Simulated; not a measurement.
# La2PdO4, PBE: a self-consistent calculation at fixed positions

Program: an electronic-structure code (development build), plane waves with its own PAW datasets. The cell is strained, with displaced atoms. It was generated, and needn't be a real material.

## Input

Lengths are in Å, energies in eV and positions fractional. Keys for the starting density, mixing and convergence are left out.

```yaml
crystal:
  lattice:
    - [0.002723, 4.12577, 0.001152]
    - [4.123492, 0.002723, -0.005356]
    - [2.071442, 2.062453, -6.408591]
  atoms:
    - { symbol: La, position: [0.346569, 0.358388, 0.311316] }
    - { symbol: La, position: [0.636871, 0.654547, 0.705039] }
    - { symbol: Pd, position: [0.991476, 0.016157, 0.003524] }
    - { symbol: O, position: [0.506381, 0.009725, 0.006938] }
    - { symbol: O, position: [0.994623, 0.490291, 0.003685] }
    - { symbol: O, position: [0.755974, 0.252864, 0.506918] }
    - { symbol: O, position: [0.223529, 0.753015, 0.504874] }
kpoints:
  mp_grid: { grid: [5, 5, 3], shift: [0.0, 0.5, 0.0] }
magnetization:
  spin_polarized: false
scf:
  occupations: { method: fermi_dirac }
  lower_state_search: "off"
hamiltonian:
  pseudopotentials: { kind: paw }
  xc: pbe
basis:
  ecutwfc: 420
```

## Result

- Free energy: -21750.6826 eV per cell, -3107.2404 eV per atom (its zero depends on the PAW datasets)
- Energy extrapolated to zero smearing: -21750.6523 eV per cell
- Valence electrons: 64
- k-points at the start of the run: 38
- Spin: not polarised

Electrons near each atom are the smooth valence density's integral over a sphere (radii in Å: La 1.40, Pd 1.40, O 0.95). The spheres may overlap, only waves up to 11 Å⁻¹ are summed, and the values aren't ionic charges.

| Atom | Electrons |
|---|---|
| La 1 | 8.23 |
| La 2 | 8.22 |
| Pd 3 | 17.47 |
| O 4 | 5.62 |
| O 5 | 5.63 |
| O 6 | 5.68 |
| O 7 | 5.68 |

Long-wave Fourier components of the smooth valence density, as its integral over the cell times exp(-iG·r), in electrons:

| h k l | d, Å | Re | Im |
|---|---|---|---|
| 0 0 1 | 6.407 | 10.4 | -0.02 |
| 0 1 1 | 3.928 | 7.05 | -1.82 |
| 1 0 0 | 3.928 | 7.55 | 0.80 |
| 1 0 1 | 3.927 | 6.14 | 0.88 |
| 0 1 0 | 3.922 | 6.62 | -1.73 |
| 0 0 2 | 3.203 | 23.8 | -1.13 |
| 0 1 2 | 2.970 | 18.8 | -3.47 |
| 1 0 -1 | 2.968 | 18.0 | 1.79 |
| 1 0 2 | 2.966 | 20.2 | 0.22 |
| 0 1 -1 | 2.963 | 18.9 | -1.27 |
| 1 1 1 | 2.918 | 1.32 | -0.87 |
| 1 -1 0 | 2.915 | 1.15 | 1.76 |
| 1 1 2 | 2.657 | 8.11 | -0.40 |
| 1 -1 -1 | 2.655 | 8.40 | 2.31 |

This state isn't known to be the ground state.
